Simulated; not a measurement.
# MnEuF2, PBE +U: a self-consistent calculation at fixed positions

Program: an electronic-structure code (development build), plane waves with its own PAW datasets. The cell is a known structure type with other elements put in, at an estimated volume. It was generated, and needn't be a real material.

## Input

Lengths are in Å, energies in eV and positions fractional. Keys for the starting density, mixing and convergence are left out.

```yaml
crystal:
  lattice:
    - [1.901017, 3.292655, 0.0]
    - [-1.901017, 3.292655, 0.0]
    - [0.0, -2.195103, 5.959661]
  atoms:
    - { symbol: Mn, position: [0.0, 0.0, 0.0], spin: 4.5, spin_axis: [0.2564, 0.08962, 0.96241] }
    - { symbol: Eu, position: [0.5, 0.5, 0.5], spin: 7, spin_axis: [0.20085, 0.62556, -0.75388] }
    - { symbol: F, position: [0.108, 0.108, 0.324] }
    - { symbol: F, position: [0.892, 0.892, 0.676] }
kpoints:
  mp_grid: { grid: [6, 6, 3], shift: [0.0, 0.0, 0.0] }
magnetization:
  noncollinear: true
  spin_orbit: false
scf:
  occupations: { method: methfessel_paxton, width: 0.1092 }
hamiltonian:
  pseudopotentials: { kind: paw }
  xc: pbe
  hubbard:
    projectors: all-electron-ortho-atomic
    sites:
      - { species: Eu, l: f, u_eff: 2.27 }
      - { species: Mn, l: d, u_eff: 4.3 }
basis:
  ecutwfc: 420
```

## Result

- Free energy: -14283.2673 eV per cell, -3570.8168 eV per atom (its zero depends on the PAW datasets)
- Energy extrapolated to zero smearing: -14283.2674 eV per cell
- Valence electrons: 46
- k-points at the start of the run: 56
- Spin: spinor wavefunctions
- Total spin moment of the cell: about (0.0, 0.8, -2.0) μB

Electrons near each atom are the smooth valence density's integral over a sphere (radii in Å: Mn 1.40, Eu 1.40, F 0.96). The spheres may overlap, only waves up to 11 Å⁻¹ are summed, and the values aren't ionic charges. The spin moments are the program's own, under a smooth weight round each atom that overlaps its neighbours', so an atom can show some of a neighbour's spin and they needn't add up to the total.

| Atom | Electrons | Spin moment (x, y, z), μB |
|---|---|---|
| Mn 1 | 14.13 | -0.05, -1.55, 3.96 |
| Eu 2 | 14.93 | 0.08, 2.38, -6.09 |
| F 3 | 6.78 | 0.00, -0.06, 0.17 |
| F 4 | 6.78 | 0.00, -0.06, 0.17 |

Eigenvalues of the Hubbard occupation matrices (spin and orbital together):

- Mn 1 3d: 0.02 0.02 0.03 0.03 0.15 0.98 1.00 1.00 1.00 1.00
- Eu 2 4f: 0.00 0.00 0.00 0.00 0.00 0.00 0.01 0.99 0.99 0.99 0.99 0.99 0.99 0.99

Long-wave Fourier components of the smooth valence density, as its integral over the cell times exp(-iG·r), in electrons:

| h k l | d, Å | Re | Im |
|---|---|---|---|
| 0 0 1 | 5.960 | -6.64 | 0.00 |
| 0 1 0 | 3.238 | 8.96 | 0.00 |
| 1 0 0 | 3.238 | 8.96 | 0.00 |
| 1 1 -1 | 3.238 | 8.96 | 0.00 |
| 0 1 -1 | 3.090 | 22.8 | 0.00 |
| 1 0 -1 | 3.090 | 22.8 | 0.00 |
| 1 1 0 | 3.090 | 22.8 | 0.00 |
| 0 0 2 | 2.980 | 13.7 | 0.00 |
| 0 1 1 | 2.651 | 8.92 | 0.00 |
| 1 0 1 | 2.651 | 8.92 | 0.00 |
| 1 1 -2 | 2.651 | 8.92 | 0.00 |
| 0 1 -2 | 2.422 | -8.36 | 0.00 |
| 1 0 -2 | 2.422 | -8.36 | 0.00 |
| 1 1 1 | 2.422 | -8.36 | 0.00 |

This state isn't known to be the ground state.
